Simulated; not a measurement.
# S2Au2Na2, PBE: a self-consistent calculation at fixed positions

Program: an electronic-structure code (development build), plane waves with its own PAW datasets. The cell is a known structure type with other elements put in, then strained and with its atoms displaced. It was generated, and needn't be a real material.

## Input

Lengths are in Å, energies in eV and positions fractional. Keys for the starting density, mixing and convergence are left out.

```yaml
crystal:
  lattice:
    - [4.286963, -0.057985, 0.032205]
    - [-2.193698, 3.794148, -0.005825]
    - [0.05982, 0.022043, 7.981291]
  atoms:
    - { symbol: S, position: [0.213474, 0.537335, 0.753436] }
    - { symbol: S, position: [0.67634, 0.361634, 0.235201] }
    - { symbol: Au, position: [0.332426, 0.669989, 0.235519] }
    - { symbol: Au, position: [0.668287, 0.301756, 0.754393] }
    - { symbol: Na, position: [0.957687, 0.938819, 0.988042] }
    - { symbol: Na, position: [0.019262, 0.069677, 0.49933] }
kpoints:
  mp_grid: { grid: [5, 5, 3], shift: [0.5, 0.0, 0.5] }
magnetization:
  spin_polarized: false
scf:
  occupations: { method: methfessel_paxton, width: 0.1967 }
  lower_state_search: "off"
hamiltonian:
  pseudopotentials: { kind: paw }
  xc: pbe
basis:
  ecutwfc: 420
```

## Result

- Free energy: -31077.7900 eV per cell, -5179.6317 eV per atom (its zero depends on the PAW datasets)
- Energy extrapolated to zero smearing: -31077.7904 eV per cell
- Valence electrons: 68
- k-points at the start of the run: 38
- Spin: not polarised

Electrons near each atom are the smooth valence density's integral over a sphere (radii in Å: S 1.32, Au 1.40, Na 1.40). The spheres may overlap, only waves up to 11 Å⁻¹ are summed, and the values aren't ionic charges.

| Atom | Electrons |
|---|---|
| S 1 | 5.79 |
| S 2 | 5.34 |
| Au 3 | 17.88 |
| Au 4 | 18.16 |
| Na 5 | 8.27 |
| Na 6 | 8.25 |

Long-wave Fourier components of the smooth valence density, as the integral over the cell of the density times exp(-iG·r), in electrons:

| h k l | d, Å | Re | Im |
|---|---|---|---|
| 0 0 1 | 7.981 | 2.69 | 0.66 |
| 0 0 2 | 3.990 | -21.1 | -1.17 |
| 1 -1 0 | 3.768 | -5.56 | 2.88 |
| 0 1 0 | 3.764 | -3.78 | -3.25 |
| 1 0 0 | 3.682 | -0.22 | 0.75 |
| 1 -1 1 | 3.421 | 14.2 | -4.09 |
| 0 1 1 | 3.412 | 19.4 | 7.55 |
| 0 1 -1 | 3.397 | -20.9 | 4.58 |
| 1 -1 -1 | 3.394 | -15.6 | -0.88 |
| 1 0 1 | 3.364 | -17.7 | 4.81 |
| 1 0 -1 | 3.323 | 15.4 | -0.46 |
| 1 -1 2 | 2.754 | 28.7 | 1.91 |
| 0 1 2 | 2.746 | 25.3 | 3.50 |
| 0 1 -2 | 2.730 | 21.9 | -0.23 |

This state isn't known to be the ground state.
